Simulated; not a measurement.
# Nd4Pd3O4, a composed functional: a self-consistent calculation at fixed positions

Program: an electronic-structure code (development build), plane waves with its own PAW datasets. The cell is a known structure type with other elements put in, at an estimated volume. It was generated, and needn't be a real material.

## Input

Lengths are in Å, energies in eV and positions fractional. Keys for the starting density, mixing and convergence are left out.

```yaml
crystal:
  lattice:
    - [-8.097988, 0.0, 0.0]
    - [0.0, -3.798366, 0.0]
    - [0.0, 1.899183, 6.091373]
  atoms:
    - { symbol: Nd, position: [0.0, 0.0, 0.0] }
    - { symbol: Nd, position: [0.5, 0.01838, 0.03676] }
    - { symbol: Nd, position: [0.7635, 0.68272, 0.36544] }
    - { symbol: Nd, position: [0.2365, 0.68272, 0.36544] }
    - { symbol: Pd, position: [0.6455, 0.35568, 0.71136] }
    - { symbol: Pd, position: [0.3545, 0.35568, 0.71136] }
    - { symbol: Pd, position: [0.0, 0.31079, 0.62158] }
    - { symbol: O, position: [0.7544, 0.0874, 0.1748] }
    - { symbol: O, position: [0.2456, 0.0874, 0.1748] }
    - { symbol: O, position: [0.0, 0.5868, 0.1736] }
    - { symbol: O, position: [0.5, 0.615, 0.23] }
kpoints:
  mp_grid: { grid: [3, 5, 3], shift: [0.0, 0.5, 0.0] }
magnetization:
  spin_polarized: false
scf:
  occupations: { method: fermi_dirac }
  lower_state_search: "off"
hamiltonian:
  pseudopotentials: { kind: paw }
  xc: { exchange: { rpw86: 0.78, slater: 0.22 }, correlation: pbe }
basis:
  ecutwfc: 420
```

## Result

- Free energy: -52468.0742 eV per cell, -4769.8249 eV per atom (its zero depends on the PAW datasets)
- Energy extrapolated to zero smearing: -52467.0642 eV per cell
- Valence electrons: 134
- k-points at the start of the run: 16
- Spin: not polarised

Electrons near each atom are the smooth valence density's integral over a sphere (radii in Å: Nd 1.40, Pd 1.40, O 0.95). The spheres may overlap, only waves up to 11 Å⁻¹ are summed, and the values aren't ionic charges.

| Atom | Electrons |
|---|---|
| Nd 1 | 11.79 |
| Nd 2 | 11.81 |
| Nd 3 | 11.76 |
| Nd 4 | 11.76 |
| Pd 5 | 17.39 |
| Pd 6 | 17.39 |
| Pd 7 | 17.27 |
| O 8 | 5.77 |
| O 9 | 5.77 |
| O 10 | 5.80 |
| O 11 | 5.74 |

Long-wave Fourier components of the smooth valence density, as its integral over the cell times exp(-iG·r), in electrons:

| h k l | d, Å | Re | Im |
|---|---|---|---|
| 1 0 0 | 8.098 | -1.33 | 0.00 |
| 0 0 1 | 6.091 | -3.70 | 2.44 |
| 1 0 1 | 4.868 | -5.41 | -6.13 |
| 1 0 -1 | 4.868 | -5.41 | 6.13 |
| 2 0 0 | 4.049 | 7.18 | 0.00 |
| 0 1 0 | 3.626 | -11.4 | -18.8 |
| 0 1 -1 | 3.626 | -11.4 | 18.8 |
| 2 0 1 | 3.372 | 15.4 | 11.4 |
| 2 0 -1 | 3.372 | 15.4 | -11.4 |
| 1 1 0 | 3.309 | 4.01 | 1.56 |
| 1 1 -1 | 3.309 | 4.01 | -1.56 |
| 1 -1 0 | 3.309 | 4.01 | -1.56 |
| 1 -1 1 | 3.309 | 4.01 | 1.56 |
| 0 0 2 | 3.046 | -21.7 | -24.8 |

This state isn't known to be the ground state.
